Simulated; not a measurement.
# Ba2O7YCu3, revPBE: a self-consistent calculation at fixed positions

Program: an electronic-structure code (development build), plane waves with its own PAW datasets. The cell matches entry 1540329 of the Crystallography Open Database, at 0.993 times its volume per atom.

## Input

Lengths are in Å, energies in eV and positions fractional. Keys for the starting density, mixing and convergence are left out.

```yaml
crystal:
  lattice:
    - [3.76321025, 0.0, 0.0]
    - [0.0, 3.84734145, 0.0]
    - [0.0, 0.0, 11.25127594]
  atoms:
    - { symbol: Ba, position: [0.5, 0.5, 0.19257] }
    - { symbol: Ba, position: [0.5, 0.5, 0.80743] }
    - { symbol: O, position: [0.0, 0.5, 0.0] }
    - { symbol: O, position: [0.0, 0.0, 0.16342] }
    - { symbol: O, position: [0.0, 0.0, 0.83658] }
    - { symbol: "Y", position: [0.5, 0.5, 0.5] }
    - { symbol: O, position: [0.5, 0.0, 0.37342] }
    - { symbol: O, position: [0.5, 0.0, 0.62658] }
    - { symbol: Cu, position: [0.0, 0.0, 0.0] }
    - { symbol: Cu, position: [0.0, 0.0, 0.34259] }
    - { symbol: Cu, position: [0.0, 0.0, 0.65741] }
    - { symbol: O, position: [0.0, 0.5, 0.37305] }
    - { symbol: O, position: [0.0, 0.5, 0.62695] }
kpoints:
  mp_grid: { grid: [5, 5, 2], shift: [0.0, 0.5, 0.0] }
magnetization:
  spin_polarized: false
scf:
  occupations: { method: fermi_dirac }
  lower_state_search: "off"
hamiltonian:
  pseudopotentials: { kind: paw }
  xc: revpbe
basis:
  ecutwfc: 420
```

## Result

- Free energy: -39638.7660 eV per cell, -3049.1358 eV per atom (its zero depends on the PAW datasets)
- Energy extrapolated to zero smearing: -39638.6968 eV per cell
- Valence electrons: 130
- k-points at the start of the run: 18
- Spin: not polarised

Electrons near each atom are the smooth valence density's integral over a sphere (radii in Å: Ba 1.40, O 0.95, Y 1.40, Cu 1.40). The spheres may overlap, only waves up to 11 Å⁻¹ are summed, and the values aren't ionic charges.

| Atom | Electrons |
|---|---|
| Ba 1 | 7.49 |
| Ba 2 | 7.49 |
| O 3 | 5.61 |
| O 4 | 5.69 |
| O 5 | 5.69 |
| Y 6 | 9.02 |
| O 7 | 5.74 |
| O 8 | 5.74 |
| Cu 9 | 19.50 |
| Cu 10 | 19.43 |
| Cu 11 | 19.43 |
| O 12 | 5.73 |
| O 13 | 5.73 |

Long-wave Fourier components of the smooth valence density, as its integral over the cell times exp(-iG·r), in electrons:

| h k l | d, Å | Re | Im |
|---|---|---|---|
| 0 0 1 | 11.251 | -10.1 | 0.00 |
| 0 0 2 | 5.626 | 1.23 | 0.00 |
| 0 1 0 | 3.847 | 35.7 | 0.00 |
| 1 0 0 | 3.763 | 46.0 | 0.00 |
| 0 0 3 | 3.750 | 41.0 | 0.00 |
| 0 1 1 | 3.640 | 1.64 | 0.00 |
| 0 1 -1 | 3.640 | 1.64 | 0.00 |
| 1 0 1 | 3.569 | 11.7 | 0.00 |
| 1 0 -1 | 3.569 | 11.7 | 0.00 |
| 0 1 2 | 3.176 | -5.82 | 0.00 |
| 0 1 -2 | 3.176 | -5.82 | 0.00 |
| 1 0 2 | 3.128 | 3.39 | 0.00 |
| 1 0 -2 | 3.128 | 3.39 | 0.00 |
| 0 0 4 | 2.813 | -17.5 | 0.00 |

This state isn't known to be the ground state.
